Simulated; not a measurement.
# Sn4Se3, BLYP: a self-consistent calculation at fixed positions

Program: an electronic-structure code (development build), plane waves with its own PAW datasets. The cell is a known structure type with other elements put in, at an estimated volume. It was generated, and needn't be a real material.

## Input

Lengths are in Å, energies in eV and positions fractional. Keys for the starting density, mixing and convergence are left out.

```yaml
crystal:
  lattice:
    - [4.090329, 0.0, 0.0]
    - [-2.045164, 3.54233, 0.0]
    - [-2.045164, 1.180773, 12.772295]
  atoms:
    - { symbol: Sn, position: [0.1445, 0.8555, 0.4335] }
    - { symbol: Sn, position: [0.8555, 0.1445, 0.5665] }
    - { symbol: Sn, position: [0.287, 0.713, 0.861] }
    - { symbol: Sn, position: [0.713, 0.287, 0.139] }
    - { symbol: Se, position: [0.417, 0.583, 0.251] }
    - { symbol: Se, position: [0.583, 0.417, 0.749] }
    - { symbol: Se, position: [0.0, 0.0, 0.0] }
kpoints:
  mp_grid: { grid: [5, 5, 2], shift: [0.0, 0.0, 0.0] }
magnetization:
  spin_polarized: false
scf:
  occupations: { method: methfessel_paxton, width: 0.1497 }
  lower_state_search: "off"
hamiltonian:
  pseudopotentials: { kind: paw }
  xc: blyp
basis:
  ecutwfc: 420
```

## Result

- Free energy: -40603.5324 eV per cell, -5800.5046 eV per atom (its zero depends on the PAW datasets)
- Energy extrapolated to zero smearing: -40603.5302 eV per cell
- Valence electrons: 104
- k-points at the start of the run: 18
- Spin: not polarised

Electrons near each atom are the smooth valence density's integral over a sphere (radii in Å: Sn 1.40, Se 1.40). The spheres may overlap, only waves up to 11 Å⁻¹ are summed, and the values aren't ionic charges.

| Atom | Electrons |
|---|---|
| Sn 1 | 12.19 |
| Sn 2 | 12.19 |
| Sn 3 | 12.15 |
| Sn 4 | 12.15 |
| Se 5 | 14.99 |
| Se 6 | 14.99 |
| Se 7 | 15.01 |

Long-wave Fourier components of the smooth valence density, as its integral over the cell times exp(-iG·r), in electrons:

| h k l | d, Å | Re | Im |
|---|---|---|---|
| 0 0 1 | 12.772 | 8.06 | 0.00 |
| 0 0 2 | 6.386 | -2.44 | 0.00 |
| 0 0 3 | 4.257 | -10.8 | 0.00 |
| 0 1 0 | 3.527 | -1.70 | 0.00 |
| 1 -1 -1 | 3.527 | -1.70 | 0.00 |
| 1 0 0 | 3.527 | -1.70 | 0.00 |
| 0 1 1 | 3.483 | 3.19 | 0.00 |
| 1 0 -1 | 3.483 | 3.19 | 0.00 |
| 1 -1 0 | 3.483 | 3.19 | 0.00 |
| 0 1 -1 | 3.322 | -4.87 | 0.00 |
| 1 -1 -2 | 3.322 | -4.87 | 0.00 |
| 1 0 1 | 3.322 | -4.87 | 0.00 |
| 0 1 2 | 3.215 | 12.3 | 0.00 |
| 1 0 -2 | 3.215 | 12.3 | 0.00 |

This state isn't known to be the ground state.
